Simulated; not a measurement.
# Bi4Al4La6, revPBE: a self-consistent calculation at fixed positions

Program: an electronic-structure code (development build), plane waves with its own PAW datasets. The cell is a known structure type with other elements put in, at an estimated volume. It was generated, and needn't be a real material.

## Input

Lengths are in Å, energies in eV and positions fractional. Keys for the starting density, mixing and convergence are left out.

```yaml
crystal:
  lattice:
    - [0.0, 4.125768, 0.0]
    - [9.425126, -2.062884, 0.0]
    - [-3.262444, 2.062884, -10.060535]
  atoms:
    - { symbol: Bi, position: [0.57516, 0.98286, 0.83254] }
    - { symbol: Bi, position: [0.42484, 0.01714, 0.16746] }
    - { symbol: Al, position: [0.07274, 0.61374, 0.46826] }
    - { symbol: Al, position: [0.92726, 0.38626, 0.53174] }
    - { symbol: La, position: [0.46514, 0.62346, 0.69318] }
    - { symbol: La, position: [0.53486, 0.37654, 0.30682] }
    - { symbol: La, position: [0.1689, 0.94798, 0.61018] }
    - { symbol: La, position: [0.8311, 0.05202, 0.38982] }
    - { symbol: La, position: [0.24622, 0.68896, 0.19652] }
    - { symbol: La, position: [0.75378, 0.31104, 0.80348] }
    - { symbol: Bi, position: [0.85877, 0.65994, 0.9424] }
    - { symbol: Bi, position: [0.14123, 0.34006, 0.0576] }
    - { symbol: Al, position: [0.65929, 0.73369, 0.41511] }
    - { symbol: Al, position: [0.34071, 0.26631, 0.58489] }
kpoints:
  mp_grid: { grid: [5, 2, 2], shift: [0.5, 0.0, 0.0] }
magnetization:
  spin_polarized: false
scf:
  occupations: { method: fermi_dirac }
  lower_state_search: "off"
hamiltonian:
  pseudopotentials: { kind: paw }
  xc: revpbe
basis:
  ecutwfc: 420
```

## Result

- Free energy: -89334.3106 eV per cell, -6381.0222 eV per atom (its zero depends on the PAW datasets)
- Energy extrapolated to zero smearing: -89334.0732 eV per cell
- Valence electrons: 138
- k-points at the start of the run: 12
- Spin: not polarised

Electrons near each atom are the smooth valence density's integral over a sphere (radii in Å: Bi 1.40, Al 1.40, La 1.40). The spheres may overlap, only waves up to 11 Å⁻¹ are summed, and the values aren't ionic charges.

| Atom | Electrons |
|---|---|
| Bi 1 | 12.96 |
| Bi 2 | 12.96 |
| Al 3 | 2.45 |
| Al 4 | 2.45 |
| La 5 | 8.30 |
| La 6 | 8.30 |
| La 7 | 8.39 |
| La 8 | 8.39 |
| La 9 | 8.30 |
| La 10 | 8.30 |
| Bi 11 | 12.93 |
| Bi 12 | 12.93 |
| Al 13 | 2.35 |
| Al 14 | 2.35 |

Long-wave Fourier components of the smooth valence density, as its integral over the cell times exp(-iG·r), in electrons:

| h k l | d, Å | Re | Im |
|---|---|---|---|
| 0 0 1 | 10.060 | 14.9 | 0.00 |
| 0 1 0 | 8.966 | 5.56 | 0.00 |
| 0 1 -1 | 8.037 | -0.16 | 0.00 |
| 0 1 1 | 5.856 | -13.6 | 0.00 |
| 0 1 -2 | 5.111 | -9.76 | 0.00 |
| 0 0 2 | 5.030 | -9.31 | 0.00 |
| 0 2 -1 | 4.664 | -8.18 | 0.00 |
| 0 2 0 | 4.483 | 10.9 | 0.00 |
| 0 2 -2 | 4.019 | -13.5 | 0.00 |
| 1 0 0 | 3.996 | -9.89 | 0.00 |
| 1 -1 1 | 3.996 | -9.89 | 0.00 |
| 0 1 2 | 3.903 | -8.48 | 0.00 |
| 1 0 1 | 3.891 | -13.0 | 0.00 |
| 1 -1 0 | 3.891 | -13.0 | 0.00 |

This state isn't known to be the ground state.
